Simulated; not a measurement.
# LaHg2, a composed functional: a self-consistent calculation at fixed positions

Program: an electronic-structure code (development build), plane waves with its own PAW datasets. The cell is a known structure type with other elements put in, at an estimated volume, with no exact symmetry. It was generated, and needn't be a real material.

## Input

Lengths are in Å, energies in eV and positions fractional. Keys for the starting density, mixing and convergence are left out.

```yaml
crystal:
  lattice:
    - [2.4409641, 4.47970279, -0.09189123]
    - [-2.39299814, 4.45200973, 0.07766644]
    - [-0.12448373, -0.00602925, 3.69968965]
  atoms:
    - { symbol: La, position: [0.06118, 0.976323, 0.994114] }
    - { symbol: Hg, position: [0.235992, 0.338369, 0.404198] }
    - { symbol: Hg, position: [0.685621, 0.617025, 0.516681] }
kpoints:
  mp_grid: { grid: [4, 4, 5], shift: [0.0, 0.0, 0.0] }
magnetization:
  spin_polarized: false
scf:
  occupations: { method: gaussian, width: 0.0388 }
  lower_state_search: "off"
hamiltonian:
  pseudopotentials: { kind: paw }
  xc:
    exchange: { pbe: { weight: 1.0, kappa: 1.106, mu: 0.2752 } }
    correlation: pbesol
basis:
  ecutwfc: 420
```

## Result

- Free energy: -34184.2840 eV per cell, -11394.7613 eV per atom (its zero depends on the PAW datasets)
- Energy extrapolated to zero smearing: -34184.2832 eV per cell
- Valence electrons: 51
- k-points at the start of the run: 42
- Spin: not polarised

Electrons near each atom are the smooth valence density's integral over a sphere (radii in Å: La 1.40, Hg 1.40). The spheres may overlap, only waves up to 11 Å⁻¹ are summed, and the values aren't ionic charges.

| Atom | Electrons |
|---|---|
| La 1 | 8.28 |
| Hg 2 | 18.86 |
| Hg 3 | 18.83 |

Long-wave Fourier components of the smooth valence density, as its integral over the cell times exp(-iG·r), in electrons:

| h k l | d, Å | Re | Im |
|---|---|---|---|
| 1 1 0 | 4.466 | -13.0 | -9.52 |
| 1 0 0 | 4.265 | 1.05 | -3.64 |
| 0 1 0 | 4.226 | -13.5 | -1.86 |
| 0 0 1 | 3.693 | -21.0 | -6.53 |
| 1 0 -1 | 2.881 | 15.2 | -1.53 |
| 0 1 1 | 2.866 | 11.0 | 3.69 |
| 1 1 -1 | 2.850 | 11.8 | 0.22 |
| 1 1 1 | 2.842 | 20.4 | 11.7 |
| 1 0 1 | 2.710 | -0.80 | -3.21 |
| 0 1 -1 | 2.703 | 22.8 | -1.77 |
| 2 1 0 | 2.546 | 16.9 | 8.95 |
| 1 2 0 | 2.521 | 21.0 | 10.3 |
| 1 -1 0 | 2.413 | 19.3 | 0.52 |
| 2 2 0 | 2.233 | 0.10 | -2.68 |

This state isn't known to be the ground state.
